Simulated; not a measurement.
# Ge2Cl5Rb2, PBE: a self-consistent calculation at fixed positions

Program: an electronic-structure code (development build), plane waves with its own PAW datasets. The cell is a crystal's, with a point defect. It was generated, and needn't be a real material.

## Input

Lengths are in Å, energies in eV and positions fractional. Keys for the starting density, mixing and convergence are left out.

```yaml
crystal:
  lattice:
    - [7.976884, -0.07124, 0.015325]
    - [-0.061902, 6.944249, 0.114937]
    - [-1.618802, 0.106717, 5.582519]
  atoms:
    - { symbol: Ge, position: [0.117892, 0.233565, 0.073589] }
    - { symbol: Ge, position: [0.900748, 0.766298, 0.922054] }
    - { symbol: Cl, position: [0.117915, 0.244475, 0.645705] }
    - { symbol: Cl, position: [0.872573, 0.738801, 0.300959] }
    - { symbol: Cl, position: [0.320164, 0.989038, 0.182911] }
    - { symbol: Cl, position: [0.668839, 0.003767, 0.833178] }
    - { symbol: Cl, position: [0.318432, 0.477091, 0.198846] }
    - { symbol: Rb, position: [0.712731, 0.263233, 0.314748] }
    - { symbol: Rb, position: [0.282018, 0.760226, 0.655139] }
kpoints:
  mp_grid: { grid: [3, 3, 3], shift: [0.0, 0.5, 0.0] }
magnetization:
  spin_polarized: false
scf:
  occupations: { method: gaussian, width: 0.213 }
  lower_state_search: "off"
hamiltonian:
  pseudopotentials: { kind: paw }
  xc: pbe
basis:
  ecutwfc: 420
```

## Result

- Free energy: -20532.4150 eV per cell, -2281.3794 eV per atom (its zero depends on the PAW datasets)
- Energy extrapolated to zero smearing: -20532.3682 eV per cell
- Valence electrons: 81
- k-points at the start of the run: 14
- Spin: not polarised

Electrons near each atom are the smooth valence density's integral over a sphere (radii in Å: Ge 1.40, Cl 1.28, Rb 1.40). The spheres may overlap, only waves up to 11 Å⁻¹ are summed, and the values aren't ionic charges.

| Atom | Electrons |
|---|---|
| Ge 1 | 12.69 |
| Ge 2 | 12.64 |
| Cl 3 | 6.19 |
| Cl 4 | 6.23 |
| Cl 5 | 6.24 |
| Cl 6 | 6.20 |
| Cl 7 | 6.23 |
| Rb 8 | 7.44 |
| Rb 9 | 7.44 |

Long-wave Fourier components of the smooth valence density, as its integral over the cell times exp(-iG·r), in electrons:

| h k l | d, Å | Re | Im |
|---|---|---|---|
| 1 0 0 | 7.665 | 17.4 | -6.90 |
| 0 1 0 | 6.941 | 8.60 | -0.58 |
| 0 0 1 | 5.583 | 16.8 | -6.90 |
| 1 0 -1 | 5.257 | 13.5 | -2.72 |
| 1 -1 0 | 5.165 | 9.10 | 2.30 |
| 1 1 0 | 5.125 | -11.2 | 4.49 |
| 0 1 1 | 4.423 | -6.94 | 6.23 |
| 0 1 -1 | 4.282 | 17.0 | -5.48 |
| 1 -1 -1 | 4.266 | 20.1 | 3.07 |
| 1 1 -1 | 4.119 | -10.3 | 5.06 |
| 1 0 1 | 4.016 | 7.70 | 2.16 |
| 2 0 0 | 3.833 | -13.4 | 2.39 |
| 2 0 -1 | 3.668 | 0.86 | -4.04 |
| 1 1 1 | 3.506 | -17.1 | 2.70 |

This state isn't known to be the ground state.
